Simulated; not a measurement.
# Tm2Pb6, PBE +U: a self-consistent calculation at fixed positions

Program: an electronic-structure code (development build), plane waves with its own PAW datasets. The cell matches entry 1538865 of the Crystallography Open Database, at 0.975 times its volume per atom.

## Input

Lengths are in Å, energies in eV and positions fractional. Keys for the starting density, mixing and convergence are left out.

```yaml
crystal:
  lattice:
    - [4.75662195, 0.0, 0.0]
    - [0.0, 9.5132439, 0.0]
    - [0.0, 0.0, 4.75662195]
  atoms:
    - { symbol: Tm, position: [0.0, 0.0, 0.0], spin: 2.0 }
    - { symbol: Tm, position: [0.0, 0.5, 0.0], spin: -2.0 }
    - { symbol: Pb, position: [0.0, 0.25, 0.5] }
    - { symbol: Pb, position: [0.0, 0.75, 0.5] }
    - { symbol: Pb, position: [0.5, 0.0, 0.5] }
    - { symbol: Pb, position: [0.5, 0.5, 0.5] }
    - { symbol: Pb, position: [0.5, 0.25, 0.0] }
    - { symbol: Pb, position: [0.5, 0.75, 0.0] }
kpoints:
  mp_grid: { grid: [4, 2, 4], shift: [0.0, 0.0, 0.0] }
magnetization:
  spin_polarized: true
scf:
  occupations: { method: fermi_dirac }
hamiltonian:
  pseudopotentials: { kind: paw }
  xc: pbe
  hubbard:
    projectors: all-electron-ortho-atomic
    sites: [{ species: Tm, l: f, u: 5.82, j: 0.97 }]
basis:
  ecutwfc: 420
```

## Result

- Free energy: -97262.7770 eV per cell, -12157.8471 eV per atom (its zero depends on the PAW datasets)
- Energy extrapolated to zero smearing: -97262.7005 eV per cell
- Valence electrons: 130
- k-points at the start of the run: 20 (the crystal's symmetry wasn't imposed)
- Spin: collinear
- Total spin moment of the cell: about 0.0 μB

Electrons near each atom are the smooth valence density's integral over a sphere (radii in Å: Tm 1.40, Pb 1.40). The spheres may overlap, only waves up to 11 Å⁻¹ are summed, and the values aren't ionic charges. The spin moments are the program's own, from other spheres that don't overlap.

| Atom | Electrons | Spin moment, μB |
|---|---|---|
| Tm 1 | 20.97 | 1.09 |
| Tm 2 | 20.97 | -1.09 |
| Pb 3 | 12.08 | 0.00 |
| Pb 4 | 12.08 | 0.00 |
| Pb 5 | 12.08 | 0.00 |
| Pb 6 | 12.08 | 0.00 |
| Pb 7 | 12.08 | 0.00 |
| Pb 8 | 12.08 | 0.00 |

Long-wave Fourier components of the smooth valence density, as its integral over the cell times exp(-iG·r), in electrons:

| h k l | d, Å | Re | Im |
|---|---|---|---|
| 0 0 1 | 4.757 | 17.4 | 0.00 |
| 0 2 0 | 4.757 | 17.4 | 0.00 |
| 1 0 0 | 4.757 | 17.4 | 0.00 |
| 0 2 1 | 3.363 | 16.8 | 0.00 |
| 0 2 -1 | 3.363 | 16.8 | 0.00 |
| 1 0 1 | 3.363 | 16.8 | 0.00 |
| 1 0 -1 | 3.363 | 16.8 | 0.00 |
| 1 2 0 | 3.363 | 16.8 | 0.00 |
| 1 -2 0 | 3.363 | 16.8 | 0.00 |
| 1 2 1 | 2.746 | 70.6 | 0.00 |
| 1 2 -1 | 2.746 | 70.6 | 0.00 |
| 1 -2 1 | 2.746 | 70.6 | 0.00 |
| 1 -2 -1 | 2.746 | 70.6 | 0.00 |
| 0 0 2 | 2.378 | 60.9 | 0.00 |

This state isn't known to be the ground state. An open f shell has many self-consistent states, and a run often ends in a higher one.
